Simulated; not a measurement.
# Zn2V4Bi8, r2SCAN: a self-consistent calculation at fixed positions

Program: an electronic-structure code (development build), plane waves with its own PAW datasets. The cell is a known structure type with other elements put in, at an estimated volume. It was generated, and needn't be a real material.

## Input

Lengths are in Å, energies in eV and positions fractional. Keys for the starting density, mixing and convergence are left out.

```yaml
crystal:
  lattice:
    - [0.0, 5.391574, 5.391574]
    - [5.391574, 0.0, 5.391574]
    - [5.391574, 5.391574, 0.0]
  atoms:
    - { symbol: Zn, position: [0.125, 0.125, 0.125] }
    - { symbol: Zn, position: [0.875, 0.875, 0.875] }
    - { symbol: V, position: [0.5, 0.5, 0.5] }
    - { symbol: V, position: [0.0, 0.5, 0.5] }
    - { symbol: V, position: [0.5, 0.5, 0.0] }
    - { symbol: V, position: [0.5, 0.0, 0.5] }
    - { symbol: Bi, position: [0.264, 0.264, 0.264] }
    - { symbol: Bi, position: [0.292, 0.736, 0.736] }
    - { symbol: Bi, position: [0.264, 0.264, 0.708] }
    - { symbol: Bi, position: [0.736, 0.292, 0.736] }
    - { symbol: Bi, position: [0.708, 0.264, 0.264] }
    - { symbol: Bi, position: [0.736, 0.736, 0.736] }
    - { symbol: Bi, position: [0.264, 0.708, 0.264] }
    - { symbol: Bi, position: [0.736, 0.736, 0.292] }
kpoints:
  mp_grid: { grid: [3, 3, 3], shift: [0.0, 0.0, 0.0] }
magnetization:
  spin_polarized: false
scf:
  occupations: { method: fermi_dirac }
  lower_state_search: "off"
hamiltonian:
  pseudopotentials: { kind: paw }
  xc: r2scan
basis:
  ecutwfc: 500
```

## Result

- Free energy: -117596.8138 eV per cell, -8399.7724 eV per atom (its zero depends on the PAW datasets)
- Energy extrapolated to zero smearing: -117596.5826 eV per cell
- Valence electrons: 196
- k-points at the start of the run: 4
- Spin: not polarised

Electrons near each atom are the smooth valence density's integral over a sphere (radii in Å: Zn 1.40, V 1.40, Bi 1.40). The spheres may overlap, only waves up to 11 Å⁻¹ are summed, and the values aren't ionic charges.

| Atom | Electrons |
|---|---|
| Zn 1 | 11.46 |
| Zn 2 | 11.46 |
| V 3 | 12.70 |
| V 4 | 12.70 |
| V 5 | 12.70 |
| V 6 | 12.70 |
| Bi 7 | 13.22 |
| Bi 8 | 13.22 |
| Bi 9 | 13.22 |
| Bi 10 | 13.22 |
| Bi 11 | 13.22 |
| Bi 12 | 13.22 |
| Bi 13 | 13.22 |
| Bi 14 | 13.22 |

Long-wave Fourier components of the smooth valence density, as its integral over the cell times exp(-iG·r), in electrons:

| h k l | d, Å | Re | Im |
|---|---|---|---|
| 0 0 1 | 6.226 | -21.0 | 0.00 |
| 0 1 0 | 6.226 | -21.0 | 0.00 |
| 1 0 0 | 6.226 | -21.0 | 0.00 |
| 1 1 1 | 6.226 | 21.0 | 0.00 |
| 1 2 1 | 3.812 | -21.2 | 0.00 |
| 2 1 1 | 3.812 | -21.2 | 0.00 |
| 0 1 -1 | 3.812 | 21.2 | 0.00 |
| 1 0 -1 | 3.812 | 21.2 | 0.00 |
| 1 1 2 | 3.812 | -21.2 | 0.00 |
| 1 -1 0 | 3.812 | 21.2 | 0.00 |
| 0 1 2 | 3.251 | -27.0 | 0.00 |
| 0 2 1 | 3.251 | -27.0 | 0.00 |
| 1 0 2 | 3.251 | -27.0 | 0.00 |
| 1 1 -1 | 3.251 | 27.0 | 0.00 |

This state isn't known to be the ground state.
